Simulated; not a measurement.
# SbCoTb, r2SCAN: a self-consistent calculation at fixed positions

Program: an electronic-structure code (development build), plane waves with its own PAW datasets. The cell is a known structure type with other elements put in, then strained and with its atoms displaced. It was generated, and needn't be a real material.

## Input

Lengths are in Å, energies in eV and positions fractional. Keys for the starting density, mixing and convergence are left out.

```yaml
crystal:
  lattice:
    - [-0.096056, 3.199244, 3.135995]
    - [3.041434, -0.005119, 3.045059]
    - [3.029896, 3.09677, 0.006419]
  atoms:
    - { symbol: Sb, position: [0.000463, 0.994595, 0.995973] }
    - { symbol: Co, position: [0.25719, 0.23126, 0.263086] }
    - { symbol: Tb, position: [0.51371, 0.48628, 0.506729] }
kpoints:
  mp_grid: { grid: [5, 5, 5], shift: [0.5, 0.0, 0.5] }
magnetization:
  spin_polarized: false
scf:
  occupations: { method: gaussian, width: 0.0504 }
  lower_state_search: standard
hamiltonian:
  pseudopotentials: { kind: paw }
  xc: r2scan
basis:
  ecutwfc: 500
```

## Result

- Free energy: -21583.3975 eV per cell, -7194.4658 eV per atom (its zero depends on the PAW datasets)
- Energy extrapolated to zero smearing: -21583.3939 eV per cell
- Valence electrons: 51
- k-points at the start of the run: 63
- Spin: not polarised

Electrons near each atom are the smooth valence density's integral over a sphere (radii in Å: Sb 1.40, Co 1.39, Tb 1.40). The spheres may overlap, only waves up to 11 Å⁻¹ are summed, and the values aren't ionic charges.

| Atom | Electrons |
|---|---|
| Sb 1 | 13.35 |
| Co 2 | 16.93 |
| Tb 3 | 17.02 |

Long-wave Fourier components of the smooth valence density, as its integral over the cell times exp(-iG·r), in electrons:

| h k l | d, Å | Re | Im |
|---|---|---|---|
| 1 0 0 | 3.699 | -3.55 | -12.8 |
| 0 1 0 | 3.557 | -1.26 | -14.4 |
| 1 1 1 | 3.549 | -2.79 | 14.8 |
| 0 0 1 | 3.541 | -4.04 | -12.8 |
| 1 0 1 | 3.148 | 8.28 | 0.33 |
| 1 1 0 | 3.085 | 8.10 | -0.65 |
| 0 1 1 | 3.082 | 8.04 | 0.60 |
| 1 -1 0 | 2.240 | 25.7 | -3.46 |
| 2 1 1 | 2.238 | 25.8 | -1.35 |
| 1 0 -1 | 2.210 | 25.6 | -0.18 |
| 0 1 -1 | 2.171 | 24.9 | 3.18 |
| 1 1 2 | 2.166 | 25.0 | -1.13 |
| 1 2 1 | 2.152 | 24.8 | 2.04 |
| 2 0 1 | 1.931 | 0.05 | 10.7 |

This state isn't known to be the ground state.
